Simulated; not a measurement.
# CH4, r2SCAN: a self-consistent calculation at fixed positions

Program: an electronic-structure code (development build), plane waves with its own PAW datasets. The system is an isolated atom, molecule or cluster in a periodic box.

## Input

Lengths are in Å, energies in eV and positions fractional. Keys for the starting density, mixing and convergence are left out.

```yaml
crystal:
  lattice:
    - [12.252953, 0.0, 0.0]
    - [0.0, 12.240347, 0.0]
    - [0.0, 0.0, 12.088632]
  atoms:
    - { symbol: C, position: [0.488045798, 0.496110832, 0.507196986] }
    - { symbol: H, position: [0.455907787, 0.435230304, 0.552170679] }
    - { symbol: H, position: [0.495860275, 0.564769696, 0.559307466] }
    - { symbol: H, position: [0.565217472, 0.473558333, 0.480155307] }
    - { symbol: H, position: [0.434782528, 0.525751217, 0.440692534] }
kpoints:
  mp_grid: { grid: [1, 1, 1], shift: [0.0, 0.0, 0.0] }
magnetization:
  spin_polarized: false
scf:
  occupations: { method: methfessel_paxton, width: 0.0625 }
  lower_state_search: "off"
hamiltonian:
  pseudopotentials: { kind: paw }
  xc: r2scan
basis:
  ecutwfc: 500
```

## Result

- Free energy: -316.4462 eV per cell, -63.2892 eV per atom (its zero depends on the PAW datasets)
- Energy extrapolated to zero smearing: -316.4462 eV per cell
- Valence electrons: 8
- k-points at the start of the run: 1
- Spin: not polarised

Electrons near each atom are the smooth valence density's integral over a sphere (radii in Å: C 1.06, H 0.66). The spheres may overlap, only waves up to 11 Å⁻¹ are summed, and the values aren't ionic charges.

| Atom | Electrons |
|---|---|
| C 1 | 4.80 |
| H 2 | 0.99 |
| H 3 | 0.92 |
| H 4 | 0.94 |
| H 5 | 0.86 |

Long-wave Fourier components of the smooth valence density, as its integral over the cell times exp(-iG·r), in electrons:

| h k l | d, Å | Re | Im |
|---|---|---|---|
| 1 0 0 | 12.253 | -7.57 | -0.58 |
| 0 1 0 | 12.240 | -7.60 | -0.10 |
| 0 0 1 | 12.089 | -7.58 | 0.36 |
| 1 1 0 | 8.660 | 7.21 | 0.63 |
| 1 -1 0 | 8.660 | 7.18 | 0.46 |
| 1 0 1 | 8.605 | 7.19 | 0.16 |
| 1 0 -1 | 8.605 | 7.16 | 0.91 |
| 0 1 1 | 8.601 | 7.22 | -0.20 |
| 0 1 -1 | 8.601 | 7.18 | 0.42 |
| 1 1 1 | 7.040 | -6.85 | -0.32 |
| 1 1 -1 | 7.040 | -6.81 | -0.87 |
| 1 -1 1 | 7.040 | -6.80 | -0.03 |
| 1 -1 -1 | 7.040 | -6.80 | -0.78 |
| 2 0 0 | 6.127 | 6.42 | 1.04 |

This state isn't known to be the ground state.
